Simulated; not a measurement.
# PbNiO6Sr2, r2SCAN +U: a self-consistent calculation at fixed positions

Program: an electronic-structure code (development build), plane waves with its own PAW datasets. The cell is a known structure type with other elements put in, then strained and with its atoms displaced. It was generated, and needn't be a real material.

## Input

Lengths are in Å, energies in eV and positions fractional. Keys for the starting density, mixing and convergence are left out.

```yaml
crystal:
  lattice:
    - [0.096988, 5.752341, 0.034205]
    - [5.662558, 0.096988, 0.019741]
    - [2.865679, 2.900245, -4.069417]
  atoms:
    - { symbol: Pb, position: [0.49766, 0.508136, 0.003717] }
    - { symbol: Ni, position: [0.99752, 0.996178, 0.006175] }
    - { symbol: O, position: [0.240001, 0.301278, 0.989145] }
    - { symbol: O, position: [0.284775, 0.778816, 0.99829] }
    - { symbol: O, position: [0.778012, 0.715057, 0.993993] }
    - { symbol: O, position: [0.717689, 0.228293, 0.012065] }
    - { symbol: O, position: [0.25838, 0.257081, 0.484316] }
    - { symbol: O, position: [0.745307, 0.749914, 0.501113] }
    - { symbol: Sr, position: [0.757734, 0.261431, 0.464345] }
    - { symbol: Sr, position: [0.25405, 0.734854, 0.511665] }
kpoints:
  mp_grid: { grid: [4, 4, 5], shift: [0.5, 0.5, 0.5] }
magnetization:
  spin_polarized: true
scf:
  occupations: { method: gaussian, width: 0.0503 }
hamiltonian:
  pseudopotentials: { kind: paw }
  xc: r2scan
  hubbard:
    projectors: all-electron-ortho-atomic
    sites: [{ species: Ni, l: d, u: 3.8, j: 0.72 }]
basis:
  ecutwfc: 500
```

## Result

- Free energy: -28287.1884 eV per cell, -2828.7188 eV per atom (its zero depends on the PAW datasets)
- Energy extrapolated to zero smearing: -28287.1869 eV per cell
- Valence electrons: 88
- k-points at the start of the run: 40
- Spin: collinear
- Total spin moment of the cell: about 0.0 μB

Electrons near each atom are the smooth valence density's integral over a sphere (radii in Å: Pb 1.40, Ni 1.38, O 0.95, Sr 1.40). The spheres may overlap, only waves up to 11 Å⁻¹ are summed, and the values aren't ionic charges. The spin moments are the program's own, from other spheres that don't overlap.

| Atom | Electrons | Spin moment, μB |
|---|---|---|
| Pb 1 | 13.07 | -0.08 |
| Ni 2 | 17.42 | 1.53 |
| O 3 | 5.70 | -0.25 |
| O 4 | 5.74 | -0.23 |
| O 5 | 5.70 | -0.22 |
| O 6 | 5.68 | -0.31 |
| O 7 | 5.70 | -0.24 |
| O 8 | 5.67 | -0.27 |
| Sr 9 | 7.99 | 0.01 |
| Sr 10 | 7.99 | 0.01 |

Eigenvalues of the Hubbard occupation matrices (spin up; spin down):

- Ni 2 3d: 0.92 0.95 1.00 1.00 1.00; 0.13 0.16 1.00 1.00 1.00

Long-wave Fourier components of the smooth valence density, as its integral over the cell times exp(-iG·r), in electrons:

| h k l | d, Å | Re | Im |
|---|---|---|---|
| 1 0 0 | 4.732 | 4.02 | 0.02 |
| 1 0 1 | 4.680 | 6.72 | -0.14 |
| 0 1 0 | 4.671 | 2.74 | 1.01 |
| 0 1 1 | 4.642 | 2.63 | 0.38 |
| 1 1 1 | 4.104 | 22.0 | -1.11 |
| 0 0 1 | 4.096 | 22.6 | -2.00 |
| 1 -1 0 | 3.967 | 21.6 | 0.98 |
| 1 1 0 | 2.918 | 19.9 | 1.04 |
| 1 1 2 | 2.880 | 19.5 | -1.32 |
| 2 0 1 | 2.875 | 21.0 | 1.08 |
| 1 -1 -1 | 2.854 | 19.3 | -0.63 |
| 1 -1 1 | 2.845 | 19.0 | -0.05 |
| 0 2 1 | 2.830 | 21.3 | 1.15 |
| 2 1 1 | 2.487 | 2.15 | 0.72 |

This state isn't known to be the ground state.
